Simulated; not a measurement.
# RbTi2Sb2, a composed functional: a self-consistent calculation at fixed positions

Program: an electronic-structure code (development build), plane waves with its own PAW datasets. The cell is a known structure type with other elements put in, at an estimated volume. It was generated, and needn't be a real material.

## Input

Lengths are in Å, energies in eV and positions fractional. Keys for the starting density, mixing and convergence are left out.

```yaml
crystal:
  lattice:
    - [0.0, 4.200445, 0.0]
    - [4.200445, 0.0, 0.0]
    - [2.100223, 2.100223, -7.650034]
  atoms:
    - { symbol: Rb, position: [0.0, 0.0, 0.0] }
    - { symbol: Ti, position: [0.75, 0.25, 0.5] }
    - { symbol: Ti, position: [0.25, 0.75, 0.5] }
    - { symbol: Sb, position: [0.37, 0.37, 0.26] }
    - { symbol: Sb, position: [0.63, 0.63, 0.74] }
kpoints:
  mp_grid: { grid: [3, 3, 1], shift: [0, 0, 0] }
magnetization:
  spin_polarized: false
scf:
  occupations: { method: fermi_dirac }
hamiltonian:
  pseudopotentials: { kind: paw }
  xc:
    exchange: pbe
    correlation: pbe
    exx: [{ coeff: 0.349, omega: 0.498 }, { coeff: 0.044 }]
basis:
  ecutwfc: 420
```

## Result

The hybrid ran on the mesh above. Its free energy and density were then corrected to a 5×5×3 mesh, by adding the change that a PBE run showed between the two meshes.

- Free energy: -21250.7873 eV per cell, -4250.1575 eV per atom (its zero depends on the PAW datasets)
- Valence electrons: 63
- k-points at the start of the run: 4
- Spin: not polarised

Electrons near each atom are the smooth valence density's integral over a sphere (radii in Å: Rb 1.40, Ti 1.40, Sb 1.40). The spheres may overlap, only waves up to 11 Å⁻¹ are summed, and the values aren't ionic charges.

| Atom | Electrons |
|---|---|
| Rb 1 | 7.49 |
| Ti 2 | 10.74 |
| Ti 3 | 10.74 |
| Sb 4 | 13.31 |
| Sb 5 | 13.31 |

Long-wave Fourier components of the smooth valence density, as its integral over the cell times exp(-iG·r), in electrons:

| h k l | d, Å | Re | Im |
|---|---|---|---|
| 0 0 1 | 7.650 | -15.8 | 0.00 |
| 0 1 0 | 4.051 | -9.38 | 0.00 |
| 0 1 1 | 4.051 | -9.38 | 0.00 |
| 1 0 0 | 4.051 | -9.38 | 0.00 |
| 1 0 1 | 4.051 | -9.38 | 0.00 |
| 0 0 2 | 3.825 | 1.28 | 0.00 |
| 0 1 2 | 3.242 | 19.2 | 0.00 |
| 0 1 -1 | 3.242 | 19.2 | 0.00 |
| 1 0 2 | 3.242 | 19.2 | 0.00 |
| 1 0 -1 | 3.242 | 19.2 | 0.00 |
| 1 1 1 | 2.970 | 7.70 | 0.00 |
| 1 -1 0 | 2.970 | 7.70 | 0.00 |
| 1 1 0 | 2.769 | 16.0 | 0.00 |
| 1 1 2 | 2.769 | 16.1 | 0.00 |

This state isn't known to be the ground state.
